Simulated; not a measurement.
# Cu4O8Sr4, PBE +U: a self-consistent calculation at fixed positions

Program: an electronic-structure code (development build), plane waves with its own PAW datasets. The cell is a known structure type with other elements put in, at an estimated volume. It was generated, and needn't be a real material.

## Input

Lengths are in Å, energies in eV and positions fractional. Keys for the starting density, mixing and convergence are left out.

```yaml
crystal:
  lattice:
    - [2.80810887, 4.50865539, -4.63607432]
    - [2.80810887, -4.50865539, 0.0]
    - [2.80810887, 4.50865539, 4.63607432]
  atoms:
    - { symbol: Cu, position: [0.0, 0.0, 0.0], spin: 1.0 }
    - { symbol: Cu, position: [0.5, 0.0, 0.5], spin: 1.0 }
    - { symbol: Cu, position: [0.25, 0.0, 0.75], spin: 1.0 }
    - { symbol: Cu, position: [0.75, 0.0, 0.25], spin: 1.0 }
    - { symbol: O, position: [0.0415, 0.167, 0.2915] }
    - { symbol: O, position: [0.5415, 0.167, 0.7915] }
    - { symbol: O, position: [0.4585, 0.833, 0.2085] }
    - { symbol: O, position: [0.9585, 0.833, 0.7085] }
    - { symbol: O, position: [0.2085, 0.333, 0.9585] }
    - { symbol: O, position: [0.7085, 0.333, 0.4585] }
    - { symbol: O, position: [0.2915, 0.667, 0.5415] }
    - { symbol: O, position: [0.7915, 0.667, 0.0415] }
    - { symbol: Sr, position: [0.047, 0.656, 0.297] }
    - { symbol: Sr, position: [0.547, 0.656, 0.797] }
    - { symbol: Sr, position: [0.453, 0.344, 0.203] }
    - { symbol: Sr, position: [0.953, 0.344, 0.703] }
kpoints:
  mp_grid: { grid: [3, 4, 3], shift: [0.0, 0.5, 0.0] }
magnetization:
  spin_polarized: true
scf:
  occupations: { method: fermi_dirac }
hamiltonian:
  pseudopotentials: { kind: paw }
  xc: pbe
  hubbard:
    projectors: all-electron-ortho-atomic
    sites: [{ species: Cu, l: d, u_eff: 5.14 }]
basis:
  ecutwfc: 420
```

## Result

- Free energy: -45219.1091 eV per cell, -2826.1943 eV per atom (its zero depends on the PAW datasets)
- Energy extrapolated to zero smearing: -45219.1058 eV per cell
- Valence electrons: 164
- k-points at the start of the run: 18 (the crystal's symmetry wasn't imposed)
- Spin: collinear
- Total spin moment of the cell: about 0.0 μB

Electrons near each atom are the smooth valence density's integral over a sphere (radii in Å: Cu 1.40, O 0.95, Sr 1.40). The spheres may overlap, only waves up to 11 Å⁻¹ are summed, and the values aren't ionic charges. The spin moments are the program's own, from other spheres that don't overlap.

| Atom | Electrons | Spin moment, μB |
|---|---|---|
| Cu 1 | 19.30 | -0.48 |
| Cu 2 | 19.30 | 0.48 |
| Cu 3 | 19.30 | 0.48 |
| Cu 4 | 19.30 | -0.48 |
| O 5 | 5.63 | -0.21 |
| O 6 | 5.63 | 0.21 |
| O 7 | 5.63 | 0.00 |
| O 8 | 5.63 | 0.00 |
| O 9 | 5.63 | 0.00 |
| O 10 | 5.63 | 0.00 |
| O 11 | 5.63 | 0.21 |
| O 12 | 5.63 | -0.21 |
| Sr 13 | 8.04 | 0.00 |
| Sr 14 | 8.04 | 0.00 |
| Sr 15 | 8.04 | 0.00 |
| Sr 16 | 8.04 | 0.00 |

Long-wave Fourier components of the smooth valence density, as its integral over the cell times exp(-iG·r), in electrons:

| h k l | d, Å | Re | Im |
|---|---|---|---|
| 0 1 0 | 4.767 | 51.5 | 0.00 |
| 1 0 1 | 4.767 | 51.5 | 0.00 |
| 1 -1 1 | 4.509 | 78.1 | 0.00 |
| 0 0 2 | 3.324 | -17.4 | 0.00 |
| 1 1 -1 | 3.324 | -17.4 | 0.00 |
| 1 -1 -1 | 3.324 | 17.4 | 0.00 |
| 2 0 0 | 3.324 | 17.4 | 0.00 |
| 0 1 -2 | 3.232 | -14.1 | 0.00 |
| 2 -1 0 | 3.232 | 14.1 | 0.00 |
| 1 1 1 | 2.808 | 38.8 | 0.00 |
| 1 -2 1 | 2.650 | 70.0 | -0.01 |
| 2 -1 2 | 2.650 | 70.0 | -0.01 |
| 0 2 0 | 2.384 | 31.4 | 0.01 |
| 2 0 2 | 2.384 | 31.4 | -0.01 |

This state isn't known to be the ground state.
